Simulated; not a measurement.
# W6B6Co2, PBE: a self-consistent calculation at fixed positions

Program: an electronic-structure code (development build), plane waves with its own PAW datasets. The cell is strained, with displaced atoms. It was generated, and needn't be a real material.

## Input

Lengths are in Å, energies in eV and positions fractional. Keys for the starting density, mixing and convergence are left out.

```yaml
crystal:
  lattice:
    - [3.189543, -0.007101, -0.004006]
    - [1.604195, -4.236274, -0.007652]
    - [0.013543, -0.014391, -10.810458]
  atoms:
    - { symbol: W, position: [0.205075, 0.582903, 0.887412] }
    - { symbol: W, position: [0.759649, 0.404907, 0.397858] }
    - { symbol: W, position: [0.76237, 0.421103, 0.106424] }
    - { symbol: W, position: [0.197804, 0.594986, 0.609911] }
    - { symbol: B, position: [0.90811, 0.177021, 0.878431] }
    - { symbol: B, position: [0.103672, 0.809634, 0.384247] }
    - { symbol: B, position: [0.098514, 0.834557, 0.109305] }
    - { symbol: B, position: [0.870184, 0.197086, 0.612978] }
    - { symbol: W, position: [0.513182, 0.991731, 0.750192] }
    - { symbol: W, position: [0.501809, 0.994685, 0.253789] }
    - { symbol: B, position: [0.786097, 0.41324, 0.754613] }
    - { symbol: B, position: [0.196652, 0.57224, 0.244355] }
    - { symbol: Co, position: [0.486752, 0.018439, 0.998327] }
    - { symbol: Co, position: [0.473233, 0.015154, 0.504429] }
kpoints:
  mp_grid: { grid: [6, 4, 2], shift: [0.5, 0.0, 0.5] }
magnetization:
  spin_polarized: false
scf:
  occupations: { method: fermi_dirac }
  lower_state_search: "off"
hamiltonian:
  pseudopotentials: { kind: paw }
  xc: pbe
basis:
  ecutwfc: 420
```

## Result

- Free energy: -73501.9408 eV per cell, -5250.1386 eV per atom (its zero depends on the PAW datasets)
- Energy extrapolated to zero smearing: -73501.8339 eV per cell
- Valence electrons: 136
- k-points at the start of the run: 24
- Spin: not polarised

Electrons near each atom are the smooth valence density's integral over a sphere (radii in Å: W 1.40, B 1.15, Co 1.39). The spheres may overlap, only waves up to 11 Å⁻¹ are summed, and the values aren't ionic charges.

| Atom | Electrons |
|---|---|
| W 1 | 12.76 |
| W 2 | 12.72 |
| W 3 | 12.72 |
| W 4 | 12.75 |
| B 5 | 3.40 |
| B 6 | 3.27 |
| B 7 | 3.23 |
| B 8 | 3.32 |
| W 9 | 12.96 |
| W 10 | 12.86 |
| B 11 | 3.60 |
| B 12 | 3.39 |
| Co 13 | 17.52 |
| Co 14 | 17.56 |

Long-wave Fourier components of the smooth valence density, as its integral over the cell times exp(-iG·r), in electrons:

| h k l | d, Å | Re | Im |
|---|---|---|---|
| 0 0 1 | 10.810 | -0.50 | 1.67 |
| 0 0 2 | 5.405 | 14.4 | -0.03 |
| 0 1 0 | 4.233 | 14.7 | -2.27 |
| 0 1 1 | 3.945 | -6.57 | 0.04 |
| 0 1 -1 | 3.938 | 5.65 | -0.06 |
| 0 0 3 | 3.603 | -0.81 | 0.35 |
| 0 1 2 | 3.337 | 8.22 | -3.84 |
| 0 1 -2 | 3.328 | 6.25 | -4.06 |
| 1 1 0 | 2.989 | -23.9 | 0.83 |
| 1 0 0 | 2.980 | -29.2 | -1.64 |
| 1 1 1 | 2.883 | -13.1 | -0.91 |
| 1 1 -1 | 2.879 | 11.7 | 2.72 |
| 1 0 1 | 2.874 | 11.9 | 2.24 |
| 1 0 -1 | 2.872 | -11.8 | -0.82 |

This state isn't known to be the ground state.
